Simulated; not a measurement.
# Al2Os2, PBE: a self-consistent calculation at fixed positions

Program: an electronic-structure code (development build), plane waves with its own PAW datasets. The cell is a known structure type with other elements put in, then strained and with its atoms displaced. It was generated, and needn't be a real material.

## Input

Lengths are in Å, energies in eV and positions fractional. Keys for the starting density, mixing and convergence are left out.

```yaml
crystal:
  lattice:
    - [2.830638, 0.037353, 0.017598]
    - [-1.38297, 2.513989, -0.001667]
    - [-1.351534, 0.850348, 8.63946]
  atoms:
    - { symbol: Al, position: [0.409099, 0.661162, 0.125847] }
    - { symbol: Al, position: [0.644437, 0.386426, 0.878251] }
    - { symbol: Os, position: [0.890775, 0.162097, 0.631005] }
    - { symbol: Os, position: [0.139817, 0.883998, 0.360762] }
kpoints:
  mp_grid: { grid: [7, 7, 2], shift: [0.5, 0.5, 0.5] }
magnetization:
  spin_polarized: false
scf:
  occupations: { method: gaussian, width: 0.0125 }
  lower_state_search: "off"
hamiltonian:
  pseudopotentials: { kind: paw }
  xc: pbe
basis:
  ecutwfc: 420
```

## Result

- Free energy: -23843.9667 eV per cell, -5960.9917 eV per atom (its zero depends on the PAW datasets)
- Energy extrapolated to zero smearing: -23843.9666 eV per cell
- Valence electrons: 38
- k-points at the start of the run: 49
- Spin: not polarised

Electrons near each atom are the smooth valence density's integral over a sphere (radii in Å: Al 1.40, Os 1.40). The spheres may overlap, only waves up to 11 Å⁻¹ are summed, and the values aren't ionic charges.

| Atom | Electrons |
|---|---|
| Al 1 | 2.45 |
| Al 2 | 2.35 |
| Os 3 | 14.73 |
| Os 4 | 14.80 |

Long-wave Fourier components of the smooth valence density, as its integral over the cell times exp(-iG·r), in electrons:

| h k l | d, Å | Re | Im |
|---|---|---|---|
| 0 0 1 | 8.645 | -16.1 | -0.56 |
| 0 0 2 | 4.323 | -3.07 | -0.17 |
| 0 0 3 | 2.882 | 13.7 | 1.14 |
| 0 1 0 | 2.519 | 9.13 | -1.31 |
| 1 0 0 | 2.490 | 9.99 | -0.96 |
| 0 1 1 | 2.488 | 2.25 | -0.28 |
| 1 0 -1 | 2.447 | 0.87 | -0.10 |
| 1 -1 -1 | 2.431 | 11.1 | 0.27 |
| 1 -1 0 | 2.405 | -1.16 | -0.06 |
| 0 1 -1 | 2.354 | -13.2 | 2.28 |
| 1 0 1 | 2.342 | -13.2 | 0.94 |
| 1 -1 -2 | 2.280 | -12.3 | 0.04 |
| 0 1 2 | 2.280 | -10.6 | 0.99 |
| 1 0 -2 | 2.239 | -9.66 | 1.44 |

This state isn't known to be the ground state.
